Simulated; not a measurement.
# Ir4As4S4, a composed functional: a self-consistent calculation at fixed positions

Program: an electronic-structure code (development build), plane waves with its own PAW datasets. The cell is a crystal's, with a point defect. It was generated, and needn't be a real material.

## Input

Lengths are in Å, energies in eV and positions fractional. Keys for the starting density, mixing and convergence are left out.

```yaml
crystal:
  lattice:
    - [5.719082, 0.016822, 0.016914]
    - [0.016822, 5.78506, -0.036826]
    - [0.016914, -0.036826, 5.904411]
  atoms:
    - { symbol: Ir, position: [0.004188, 0.265082, 0.97793] }
    - { symbol: Ir, position: [0.996612, 0.762687, 0.48238] }
    - { symbol: Ir, position: [0.498569, 0.227953, 0.489332] }
    - { symbol: As, position: [0.493156, 0.724562, 0.010517] }
    - { symbol: As, position: [0.381708, 0.620946, 0.386112] }
    - { symbol: Ir, position: [0.646417, 0.400737, 0.856881] }
    - { symbol: As, position: [0.132523, 0.589586, 0.893815] }
    - { symbol: As, position: [0.886756, 0.381313, 0.392077] }
    - { symbol: S, position: [0.617554, 0.910087, 0.607226] }
    - { symbol: S, position: [0.378262, 0.118656, 0.09657] }
    - { symbol: S, position: [0.853321, 0.871856, 0.132539] }
    - { symbol: S, position: [0.111213, 0.129371, 0.639354] }
kpoints:
  mp_grid: { grid: [3, 3, 3], shift: [0.5, 0.5, 0.5] }
magnetization:
  spin_polarized: false
scf:
  occupations: { method: methfessel_paxton, width: 0.2585 }
  lower_state_search: "off"
hamiltonian:
  pseudopotentials: { kind: paw }
  xc:
    exchange: { pbe: { weight: 1.0, kappa: 0.659, mu: 0.1618 } }
    correlation: pbe
basis:
  ecutwfc: 420
```

## Result

- Free energy: -70227.5173 eV per cell, -5852.2931 eV per atom (its zero depends on the PAW datasets)
- Energy extrapolated to zero smearing: -70227.5183 eV per cell
- Valence electrons: 152
- k-points at the start of the run: 14
- Spin: not polarised

Electrons near each atom are the smooth valence density's integral over a sphere (radii in Å: Ir 1.40, As 1.40, S 1.32). The spheres may overlap, only waves up to 11 Å⁻¹ are summed, and the values aren't ionic charges.

| Atom | Electrons |
|---|---|
| Ir 1 | 16.75 |
| Ir 2 | 16.26 |
| Ir 3 | 16.46 |
| As 4 | 14.73 |
| As 5 | 14.35 |
| Ir 6 | 16.30 |
| As 7 | 14.70 |
| As 8 | 14.32 |
| S 9 | 5.72 |
| S 10 | 5.37 |
| S 11 | 5.44 |
| S 12 | 5.65 |

Long-wave Fourier components of the smooth valence density, as the integral over the cell of the density times exp(-iG·r), in electrons:

| h k l | d, Å | Re | Im |
|---|---|---|---|
| 0 0 1 | 5.904 | -1.93 | 1.58 |
| 0 1 0 | 5.785 | -28.5 | -3.38 |
| 1 0 0 | 5.719 | 1.24 | 1.39 |
| 0 1 -1 | 4.158 | -13.6 | 2.50 |
| 1 0 1 | 4.120 | -0.36 | -0.81 |
| 0 1 1 | 4.106 | -0.32 | -3.46 |
| 1 0 -1 | 4.096 | 3.29 | -3.42 |
| 1 1 0 | 4.079 | 12.3 | -2.40 |
| 1 -1 0 | 4.055 | -15.6 | 2.67 |
| 1 1 -1 | 3.363 | 2.96 | -25.5 |
| 1 -1 1 | 3.363 | 9.09 | 25.1 |
| 1 1 1 | 3.349 | -4.73 | -23.9 |
| 1 -1 -1 | 3.322 | -6.47 | 25.7 |
| 0 0 2 | 2.952 | 42.8 | 33.8 |

This state isn't known to be the ground state.
